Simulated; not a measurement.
# Cl6Sc2Mo2, PBE: a self-consistent calculation at fixed positions

Program: an electronic-structure code (development build), plane waves with its own PAW datasets. The cell is a known structure type with other elements put in, at an estimated volume. It was generated, and needn't be a real material.

## Input

Lengths are in Å, energies in eV and positions fractional. Keys for the starting density, mixing and convergence are left out.

```yaml
crystal:
  lattice:
    - [6.822174, 0.0, 0.0]
    - [-3.411087, 5.908179, 0.0]
    - [0.0, 0.0, 5.61089]
  atoms:
    - { symbol: Cl, position: [0.1611, 0.8389, 0.25] }
    - { symbol: Cl, position: [0.3222, 0.1611, 0.75] }
    - { symbol: Cl, position: [0.1611, 0.3222, 0.25] }
    - { symbol: Cl, position: [0.8389, 0.1611, 0.75] }
    - { symbol: Cl, position: [0.6778, 0.8389, 0.25] }
    - { symbol: Cl, position: [0.8389, 0.6778, 0.75] }
    - { symbol: Sc, position: [0.0, 0.0, 0.0] }
    - { symbol: Sc, position: [0.0, 0.0, 0.5] }
    - { symbol: Mo, position: [0.3333, 0.6667, 0.75] }
    - { symbol: Mo, position: [0.6666, 0.3333, 0.25] }
kpoints:
  mp_grid: { grid: [3, 3, 3], shift: [0.0, 0.0, 0.5] }
magnetization:
  spin_polarized: false
scf:
  occupations: { method: fermi_dirac }
  lower_state_search: "off"
hamiltonian:
  pseudopotentials: { kind: paw }
  xc: pbe
basis:
  ecutwfc: 420
```

## Result

- Free energy: -20658.4587 eV per cell, -2065.8459 eV per atom (its zero depends on the PAW datasets)
- Energy extrapolated to zero smearing: -20657.9649 eV per cell
- Valence electrons: 92
- k-points at the start of the run: 8
- Spin: not polarised

Electrons near each atom are the smooth valence density's integral over a sphere (radii in Å: Cl 1.28, Sc 1.40, Mo 1.40). The spheres may overlap, only waves up to 11 Å⁻¹ are summed, and the values aren't ionic charges.

| Atom | Electrons |
|---|---|
| Cl 1 | 6.32 |
| Cl 2 | 6.32 |
| Cl 3 | 6.33 |
| Cl 4 | 6.32 |
| Cl 5 | 6.32 |
| Cl 6 | 6.33 |
| Sc 7 | 10.27 |
| Sc 8 | 10.27 |
| Mo 9 | 12.15 |
| Mo 10 | 12.15 |

Long-wave Fourier components of the smooth valence density, as its integral over the cell times exp(-iG·r), in electrons:

| h k l | d, Å | Re | Im |
|---|---|---|---|
| 0 1 0 | 5.908 | 14.0 | 0.00 |
| 1 0 0 | 5.908 | 14.0 | 0.00 |
| 1 -1 0 | 5.908 | 14.0 | 0.00 |
| 0 1 1 | 4.069 | -9.43 | 0.00 |
| 0 1 -1 | 4.069 | 9.43 | 0.00 |
| 1 0 1 | 4.069 | 9.42 | 0.01 |
| 1 0 -1 | 4.069 | -9.42 | -0.01 |
| 1 -1 1 | 4.069 | -9.42 | -0.01 |
| 1 -1 -1 | 4.069 | 9.42 | 0.01 |
| 1 1 0 | 3.411 | 23.4 | 0.01 |
| 1 -2 0 | 3.411 | 23.4 | 0.01 |
| 2 -1 0 | 3.411 | 23.4 | 0.01 |
| 0 2 0 | 2.954 | -5.12 | 0.00 |
| 2 0 0 | 2.954 | -5.11 | 0.00 |

This state isn't known to be the ground state.
